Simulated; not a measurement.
# Pt2Mn6, r2SCAN: a self-consistent calculation at fixed positions

Program: an electronic-structure code (development build), plane waves with its own PAW datasets. The cell is strained, with displaced atoms. It was generated, and needn't be a real material.

## Input

Lengths are in Å, energies in eV and positions fractional. Keys for the starting density, mixing and convergence are left out.

```yaml
crystal:
  lattice:
    - [3.870046, -0.00231, -3.869235]
    - [0.002686, 3.861857, 0.004996]
    - [3.902171, 0.007683, 3.901361]
  atoms:
    - { symbol: Pt, position: [0.991453, 0.000316, 0.002209] }
    - { symbol: Pt, position: [0.54867, 0.030489, 0.500034] }
    - { symbol: Mn, position: [0.284491, 0.495042, 0.735222] }
    - { symbol: Mn, position: [0.759698, 0.495768, 0.27877] }
    - { symbol: Mn, position: [0.982727, 0.979935, 0.470443] }
    - { symbol: Mn, position: [0.529668, 0.990943, 0.017817] }
    - { symbol: Mn, position: [0.234528, 0.429564, 0.292651] }
    - { symbol: Mn, position: [0.719943, 0.513433, 0.769039] }
kpoints:
  mp_grid: { grid: [4, 5, 3], shift: [0.5, 0.0, 0.0] }
magnetization:
  spin_polarized: false
scf:
  occupations: { method: fermi_dirac, width: 0.1005 }
  lower_state_search: "off"
hamiltonian:
  pseudopotentials: { kind: paw }
  xc: r2scan
basis:
  ecutwfc: 500
```

## Result

- Free energy: -48491.0081 eV per cell, -6061.3760 eV per atom (its zero depends on the PAW datasets)
- Energy extrapolated to zero smearing: -48490.7917 eV per cell
- Valence electrons: 126
- k-points at the start of the run: 30
- Spin: not polarised

Electrons near each atom are the smooth valence density's integral over a sphere (radii in Å: Pt 1.40, Mn 1.40). The spheres may overlap, only waves up to 11 Å⁻¹ are summed, and the values aren't ionic charges.

| Atom | Electrons |
|---|---|
| Pt 1 | 17.00 |
| Pt 2 | 17.23 |
| Mn 3 | 14.38 |
| Mn 4 | 14.69 |
| Mn 5 | 14.69 |
| Mn 6 | 14.47 |
| Mn 7 | 14.50 |
| Mn 8 | 14.60 |

Long-wave Fourier components of the smooth valence density, as the integral over the cell of the density times exp(-iG·r), in electrons:

| h k l | d, Å | Re | Im |
|---|---|---|---|
| 0 0 1 | 5.518 | -5.39 | -3.61 |
| 1 0 0 | 5.473 | -2.38 | 9.45 |
| 1 0 1 | 3.886 | 2.76 | -6.56 |
| 1 0 -1 | 3.885 | 1.29 | 8.87 |
| 0 1 0 | 3.862 | 3.38 | -5.14 |
| 0 1 1 | 3.168 | -0.31 | -1.87 |
| 0 1 -1 | 3.160 | 9.62 | 7.57 |
| 1 -1 0 | 3.157 | 8.66 | 3.78 |
| 1 1 0 | 3.154 | -1.60 | 8.23 |
| 0 0 2 | 2.759 | 1.89 | 10.2 |
| 1 -1 -1 | 2.743 | 0.64 | -2.57 |
| 1 1 1 | 2.741 | 0.11 | -0.51 |
| 1 -1 1 | 2.737 | -0.51 | 1.04 |
| 2 0 0 | 2.736 | -0.63 | -6.30 |

This state isn't known to be the ground state. Spin polarisation was switched off, and a magnetic state may lie much lower.
